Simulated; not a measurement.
# B2N2, PBE: a self-consistent calculation at fixed positions

Program: an electronic-structure code (development build), plane waves with its own PAW datasets. The cell is a known structure type with other elements put in, then strained and with its atoms displaced. It was generated, and needn't be a real material.

## Input

Lengths are in Å, energies in eV and positions fractional. Keys for the starting density, mixing and convergence are left out.

```yaml
crystal:
  lattice:
    - [2.701465, 0.004545, 0.062596]
    - [-1.346796, 2.356381, -0.080498]
    - [0.100866, -0.091544, 4.400835]
  atoms:
    - { symbol: B, position: [0.35986, 0.659318, 0.991655] }
    - { symbol: B, position: [0.73614, 0.411584, 0.483696] }
    - { symbol: "N", position: [0.317136, 0.703475, 0.415108] }
    - { symbol: "N", position: [0.648766, 0.389348, 0.897703] }
kpoints:
  mp_grid: { grid: [8, 8, 4], shift: [0.0, 0.5, 0.0] }
magnetization:
  spin_polarized: false
scf:
  occupations: { method: fermi_dirac }
  lower_state_search: "off"
hamiltonian:
  pseudopotentials: { kind: paw }
  xc: pbe
basis:
  ecutwfc: 420
```

## Result

- Free energy: -1081.9366 eV per cell, -270.4842 eV per atom (its zero depends on the PAW datasets)
- Energy extrapolated to zero smearing: -1081.9366 eV per cell
- Valence electrons: 16
- k-points at the start of the run: 128
- Spin: not polarised

Electrons near each atom are the smooth valence density's integral over a sphere (radii in Å: B 1.15, N 1.02). The spheres may overlap, only waves up to 11 Å⁻¹ are summed, and the values aren't ionic charges.

| Atom | Electrons |
|---|---|
| B 1 | 3.76 |
| B 2 | 3.78 |
| N 3 | 5.30 |
| N 4 | 5.31 |

Long-wave Fourier components of the smooth valence density, as its integral over the cell times exp(-iG·r), in electrons:

| h k l | d, Å | Re | Im |
|---|---|---|---|
| 0 0 1 | 4.394 | -0.23 | 0.30 |
| 0 1 0 | 2.357 | -4.01 | 1.12 |
| 1 0 0 | 2.347 | -3.29 | -0.15 |
| 1 -1 0 | 2.338 | -2.74 | -0.94 |
| 0 0 2 | 2.197 | 3.20 | 4.74 |
| 1 -1 1 | 2.118 | 3.68 | -1.28 |
| 0 1 -1 | 2.114 | -2.67 | -1.63 |
| 1 0 1 | 2.087 | -2.74 | 1.95 |
| 1 0 -1 | 2.054 | 1.44 | 2.66 |
| 0 1 1 | 2.042 | 1.23 | -2.91 |
| 1 -1 -1 | 2.014 | -0.49 | -2.84 |
| 1 -1 2 | 1.652 | -0.12 | -0.97 |
| 0 1 -2 | 1.642 | -0.52 | 1.93 |
| 1 0 2 | 1.620 | -0.60 | -1.51 |

This state isn't known to be the ground state.
